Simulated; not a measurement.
# Ba2Sb2Cl2, Hartree-Fock: a self-consistent calculation at fixed positions

Program: an electronic-structure code (development build), plane waves with its own PAW datasets. The cell is a known structure type with other elements put in, at an estimated volume. It was generated, and needn't be a real material.

## Input

Lengths are in Å, energies in eV and positions fractional. Keys for the starting density, mixing and convergence are left out.

```yaml
crystal:
  lattice:
    - [4.73349, 0.0, 0.0]
    - [0.0, 4.73349, 0.0]
    - [0.0, 0.0, 7.78318]
  atoms:
    - { symbol: Ba, position: [0.25, 0.25, 0.2049] }
    - { symbol: Ba, position: [0.75, 0.75, 0.7951] }
    - { symbol: Sb, position: [0.75, 0.25, 0.0] }
    - { symbol: Sb, position: [0.25, 0.75, 0.0] }
    - { symbol: Cl, position: [0.25, 0.25, 0.6472] }
    - { symbol: Cl, position: [0.75, 0.75, 0.3528] }
kpoints:
  mp_grid: { grid: [2, 2, 1], shift: [0, 0, 0] }
magnetization:
  spin_polarized: false
scf:
  occupations: { method: fermi_dirac }
hamiltonian:
  pseudopotentials: { kind: paw }
  xc: hf
basis:
  ecutwfc: 420
```

## Result

The hybrid ran on the mesh above. Its free energy and density were then corrected to a 4×4×3 mesh, by adding the change that a PBE run showed between the two meshes.

- Free energy: -26740.9130 eV per cell, -4456.8188 eV per atom (its zero depends on the PAW datasets)
- Valence electrons: 64
- k-points at the start of the run: 3
- Spin: not polarised

Electrons near each atom are the smooth valence density's integral over a sphere (radii in Å: Ba 1.40, Sb 1.40, Cl 1.28). The spheres may overlap, only waves up to 11 Å⁻¹ are summed, and the values aren't ionic charges.

| Atom | Electrons |
|---|---|
| Ba 1 | 7.57 |
| Ba 2 | 7.57 |
| Sb 3 | 13.32 |
| Sb 4 | 13.32 |
| Cl 5 | 6.26 |
| Cl 6 | 6.26 |

Long-wave Fourier components of the smooth valence density, as its integral over the cell times exp(-iG·r), in electrons:

| h k l | d, Å | Re | Im |
|---|---|---|---|
| 0 0 1 | 7.783 | 24.0 | 0.00 |
| 0 1 1 | 4.044 | -2.06 | 0.00 |
| 0 1 -1 | 4.044 | 2.06 | 0.00 |
| 1 0 1 | 4.044 | -2.06 | 0.00 |
| 1 0 -1 | 4.044 | 2.06 | 0.00 |
| 0 0 2 | 3.892 | 10.2 | 0.00 |
| 1 1 0 | 3.347 | 3.06 | 0.00 |
| 1 -1 0 | 3.347 | -3.06 | 0.00 |
| 1 1 1 | 3.075 | 20.6 | 0.00 |
| 1 1 -1 | 3.075 | 20.6 | 0.00 |
| 1 -1 1 | 3.075 | -20.6 | 0.00 |
| 1 -1 -1 | 3.075 | -20.6 | 0.00 |
| 0 1 2 | 3.006 | -10.6 | 0.00 |
| 0 1 -2 | 3.006 | 10.6 | 0.00 |

This state isn't known to be the ground state.
